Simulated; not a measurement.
# Pr4Sn2Zn10, PBE: a self-consistent calculation at fixed positions

Program: an electronic-structure code (development build), plane waves with its own PAW datasets. The cell is a slab in vacuum. It was generated, and needn't be a real material.

## Input

Lengths are in Å, energies in eV and positions fractional. Keys for the starting density, mixing and convergence are left out.

```yaml
crystal:
  lattice:
    - [8.720213, 0.0, 0.0]
    - [1.15953, -4.390803, 0.0]
    - [0.0, 0.0, 22.119201]
  atoms:
    - { symbol: Pr, position: [0.408626, 0.870472, 0.391342] }
    - { symbol: Pr, position: [0.567434, 0.227664, 0.179121] }
    - { symbol: Pr, position: [0.004731, 0.996354, 0.074081] }
    - { symbol: Pr, position: [0.980511, 0.013085, 0.277107] }
    - { symbol: Sn, position: [0.130648, 0.496012, 0.384495] }
    - { symbol: Sn, position: [0.894458, 0.580907, 0.184017] }
    - { symbol: Zn, position: [0.612123, 0.191774, 0.034799] }
    - { symbol: Zn, position: [0.389305, 0.833072, 0.240979] }
    - { symbol: Zn, position: [0.366117, 0.80595, 0.118409] }
    - { symbol: Zn, position: [0.62811, 0.198368, 0.325308] }
    - { symbol: Zn, position: [0.303546, 0.331878, 0.063992] }
    - { symbol: Zn, position: [0.715727, 0.664908, 0.283614] }
    - { symbol: Zn, position: [0.679821, 0.665206, 0.080866] }
    - { symbol: Zn, position: [0.29206, 0.348827, 0.293898] }
    - { symbol: Zn, position: [0.777993, 0.646208, 0.392294] }
    - { symbol: Zn, position: [0.192111, 0.443241, 0.179382] }
kpoints:
  mp_grid: { grid: [2, 4, 1], shift: [0.0, 0.0, 0.0] }
magnetization:
  spin_polarized: false
scf:
  occupations: { method: fermi_dirac }
  lower_state_search: "off"
hamiltonian:
  pseudopotentials: { kind: paw }
  xc: pbe
basis:
  ecutwfc: 420
```

## Result

- Free energy: -72974.9163 eV per cell, -4560.9323 eV per atom (its zero depends on the PAW datasets)
- Energy extrapolated to zero smearing: -72973.8429 eV per cell
- Valence electrons: 200
- k-points at the start of the run: 6
- Spin: not polarised

Electrons near each atom are the smooth valence density's integral over a sphere (radii in Å: Pr 1.40, Sn 1.40, Zn 1.40). The spheres may overlap, only waves up to 11 Å⁻¹ are summed, and the values aren't ionic charges.

| Atom | Electrons |
|---|---|
| Pr 1 | 10.38 |
| Pr 2 | 10.40 |
| Pr 3 | 10.31 |
| Pr 4 | 10.39 |
| Sn 5 | 12.32 |
| Sn 6 | 12.44 |
| Zn 7 | 11.09 |
| Zn 8 | 11.21 |
| Zn 9 | 11.23 |
| Zn 10 | 11.22 |
| Zn 11 | 11.13 |
| Zn 12 | 11.38 |
| Zn 13 | 11.18 |
| Zn 14 | 11.39 |
| Zn 15 | 11.03 |
| Zn 16 | 11.25 |

Long-wave Fourier components of the smooth valence density, as its integral over the cell times exp(-iG·r), in electrons:

| h k l | d, Å | Re | Im |
|---|---|---|---|
| 0 0 1 | 22.119 | 27.1 | -145 |
| 0 0 2 | 11.060 | -34.9 | -13.2 |
| 1 0 0 | 8.431 | -19.1 | -1.90 |
| 1 0 1 | 7.878 | -11.8 | 10.6 |
| 1 0 -1 | 7.878 | -5.64 | -11.2 |
| 0 0 3 | 7.373 | 21.5 | -30.1 |
| 1 0 2 | 6.705 | -8.50 | 6.38 |
| 1 0 -2 | 6.705 | 3.27 | -0.87 |
| 1 0 3 | 5.550 | -11.1 | 16.3 |
| 1 0 -3 | 5.550 | -6.55 | 6.07 |
| 0 0 4 | 5.530 | -20.6 | -28.0 |
| 1 0 4 | 4.624 | 6.69 | 19.5 |
| 1 0 -4 | 4.624 | -10.4 | -7.22 |
| 0 0 5 | 4.424 | 0.01 | -13.0 |

This state isn't known to be the ground state.
